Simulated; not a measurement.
# Au7NiY6, RPBE +U: a self-consistent calculation at fixed positions

Program: an electronic-structure code (development build), plane waves with its own PAW datasets. The cell is a crystal's, with a point defect. It was generated, and needn't be a real material.

## Input

Lengths are in Å, energies in eV and positions fractional. Keys for the starting density, mixing and convergence are left out.

```yaml
crystal:
  lattice:
    - [6.720359, 3.807307, 1.933306]
    - [-6.842785, 3.979391, 2.01087]
    - [0.087817, -7.781844, 1.962687]
  atoms:
    - { symbol: Au, position: [0.452814, 0.769868, 0.920452] }
    - { symbol: Ni, position: [0.922573, 0.434272, 0.753321] }
    - { symbol: Au, position: [0.797585, 0.924954, 0.421937] }
    - { symbol: Au, position: [0.604912, 0.234407, 0.061082] }
    - { symbol: Au, position: [0.113619, 0.591224, 0.250378] }
    - { symbol: Au, position: [0.231518, 0.069281, 0.541582] }
    - { symbol: Au, position: [0.930517, 0.974855, 0.973103] }
    - { symbol: Au, position: [0.538398, 0.477297, 0.490359] }
    - { symbol: "Y", position: [0.235678, 0.303469, 0.964834] }
    - { symbol: "Y", position: [0.973931, 0.232989, 0.347053] }
    - { symbol: "Y", position: [0.35542, 0.929301, 0.252866] }
    - { symbol: "Y", position: [0.693816, 0.606929, 0.002533] }
    - { symbol: "Y", position: [0.989485, 0.74341, 0.57404] }
    - { symbol: "Y", position: [0.594377, 0.04258, 0.719066] }
kpoints:
  mp_grid: { grid: [4, 4, 4], shift: [0.5, 0.5, 0.5] }
magnetization:
  spin_polarized: false
scf:
  occupations: { method: fermi_dirac }
  lower_state_search: "off"
hamiltonian:
  pseudopotentials: { kind: paw }
  xc: rpbe
  hubbard:
    projectors: all-electron-ortho-atomic
    sites: [{ species: Ni, l: d, u_eff: 5.09 }]
basis:
  ecutwfc: 420
```

## Result

- Free energy: -121126.2179 eV per cell, -8651.8727 eV per atom (its zero depends on the PAW datasets)
- Energy extrapolated to zero smearing: -121126.0760 eV per cell
- Valence electrons: 217
- k-points at the start of the run: 32
- Spin: not polarised

Electrons near each atom are the smooth valence density's integral over a sphere (radii in Å: Au 1.40, Ni 1.38, Y 1.40). The spheres may overlap, only waves up to 11 Å⁻¹ are summed, and the values aren't ionic charges.

| Atom | Electrons |
|---|---|
| Au 1 | 17.90 |
| Ni 2 | 17.38 |
| Au 3 | 18.05 |
| Au 4 | 18.05 |
| Au 5 | 18.00 |
| Au 6 | 18.09 |
| Au 7 | 17.97 |
| Au 8 | 17.78 |
| Y 9 | 8.89 |
| Y 10 | 8.98 |
| Y 11 | 8.98 |
| Y 12 | 8.98 |
| Y 13 | 8.95 |
| Y 14 | 9.15 |

Eigenvalues of the Hubbard occupation matrices (for one spin):

- Ni 2 3d: 0.89 0.90 0.93 0.93 0.94

Long-wave Fourier components of the smooth valence density, as its integral over the cell times exp(-iG·r), in electrons:

| h k l | d, Å | Re | Im |
|---|---|---|---|
| 0 1 -1 | 6.824 | -7.21 | -0.01 |
| 1 -1 0 | 6.780 | -0.42 | -1.81 |
| 1 0 -1 | 6.676 | -4.34 | 11.9 |
| 0 1 0 | 5.310 | 10.8 | 1.62 |
| 0 0 1 | 5.267 | 1.83 | -1.26 |
| 1 0 0 | 5.244 | 6.35 | 11.9 |
| 1 -1 1 | 4.162 | -14.2 | 15.2 |
| 1 -1 -1 | 4.157 | -19.9 | 15.2 |
| 1 1 -1 | 4.154 | -20.3 | 13.0 |
| 1 -2 1 | 3.952 | 29.2 | 3.51 |
| 1 1 -2 | 3.891 | 24.0 | 1.43 |
| 2 -1 -1 | 3.866 | 10.1 | -8.37 |
| 0 2 -1 | 3.584 | -22.2 | -4.81 |
| 1 -2 0 | 3.579 | 36.4 | 7.29 |

This state isn't known to be the ground state.
